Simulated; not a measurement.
# Cu2ZnSnS4, PBE: a self-consistent calculation at fixed positions

Program: an electronic-structure code (development build), plane waves with its own PAW datasets. The cell is strained, with displaced atoms. It was generated, and needn't be a real material.

## Input

Lengths are in Å, energies in eV and positions fractional. Keys for the starting density, mixing and convergence are left out.

```yaml
crystal:
  lattice:
    - [0.008551, 5.595488, 0.152458]
    - [5.362332, 0.008551, -0.033664]
    - [2.719048, 2.649826, -5.314238]
  atoms:
    - { symbol: Cu, position: [0.998145, 0.013616, 0.008449], spin: 1, spin_axis: [-0.82544, 0.32778, 0.45957] }
    - { symbol: Cu, position: [0.759786, 0.261075, 0.496597], spin: 1, spin_axis: [-0.79242, 0.55935, 0.24333] }
    - { symbol: Zn, position: [0.244512, 0.743344, 0.510631] }
    - { symbol: Sn, position: [0.506575, 0.482464, 0.006296] }
    - { symbol: S, position: [0.359925, 0.891771, 0.748435] }
    - { symbol: S, position: [0.110442, 0.12887, 0.260715] }
    - { symbol: S, position: [0.88667, 0.363954, 0.742874] }
    - { symbol: S, position: [0.617762, 0.623647, 0.267083] }
kpoints:
  mp_grid: { grid: [4, 4, 4], shift: [0.0, 0.5, 0.0] }
magnetization:
  noncollinear: true
  spin_orbit: false
scf:
  occupations: { method: fermi_dirac }
hamiltonian:
  pseudopotentials: { kind: paw }
  xc: pbe
basis:
  ecutwfc: 420
```

## Result

- Free energy: -26205.3105 eV per cell, -3275.6638 eV per atom (its zero depends on the PAW datasets)
- Energy extrapolated to zero smearing: -26205.3080 eV per cell
- Valence electrons: 88
- k-points at the start of the run: 32
- Spin: spinor wavefunctions, with every site's spin moment under 0.01 μB

Electrons near each atom are the smooth valence density's integral over a sphere (radii in Å: Cu 1.40, Zn 1.40, Sn 1.40, S 1.32). The spheres may overlap, only waves up to 11 Å⁻¹ are summed, and the values aren't ionic charges.

| Atom | Electrons |
|---|---|
| Cu 1 | 18.70 |
| Cu 2 | 18.76 |
| Zn 3 | 11.45 |
| Sn 4 | 12.35 |
| S 5 | 5.39 |
| S 6 | 5.48 |
| S 7 | 5.49 |
| S 8 | 5.45 |

Long-wave Fourier components of the smooth valence density, as its integral over the cell times exp(-iG·r), in electrons:

| h k l | d, Å | Re | Im |
|---|---|---|---|
| 0 0 1 | 5.367 | -0.19 | -1.00 |
| 1 0 0 | 5.074 | 8.13 | 7.04 |
| 1 0 1 | 4.848 | 6.44 | -6.45 |
| 0 1 1 | 4.821 | 7.17 | 4.31 |
| 0 1 0 | 4.773 | 4.94 | -9.98 |
| 1 1 1 | 3.876 | 0.15 | 0.27 |
| 1 -1 0 | 3.862 | 0.07 | 0.39 |
| 1 -1 -1 | 3.208 | 46.0 | 13.2 |
| 1 1 0 | 3.187 | 47.1 | -13.4 |
| 1 1 2 | 3.099 | 46.4 | 6.52 |
| 1 0 -1 | 3.092 | 4.05 | -5.65 |
| 1 -1 1 | 3.067 | 46.2 | -11.9 |
| 0 1 2 | 2.994 | 6.12 | -8.90 |
| 0 1 -1 | 2.959 | 8.73 | 4.10 |

This state isn't known to be the ground state.
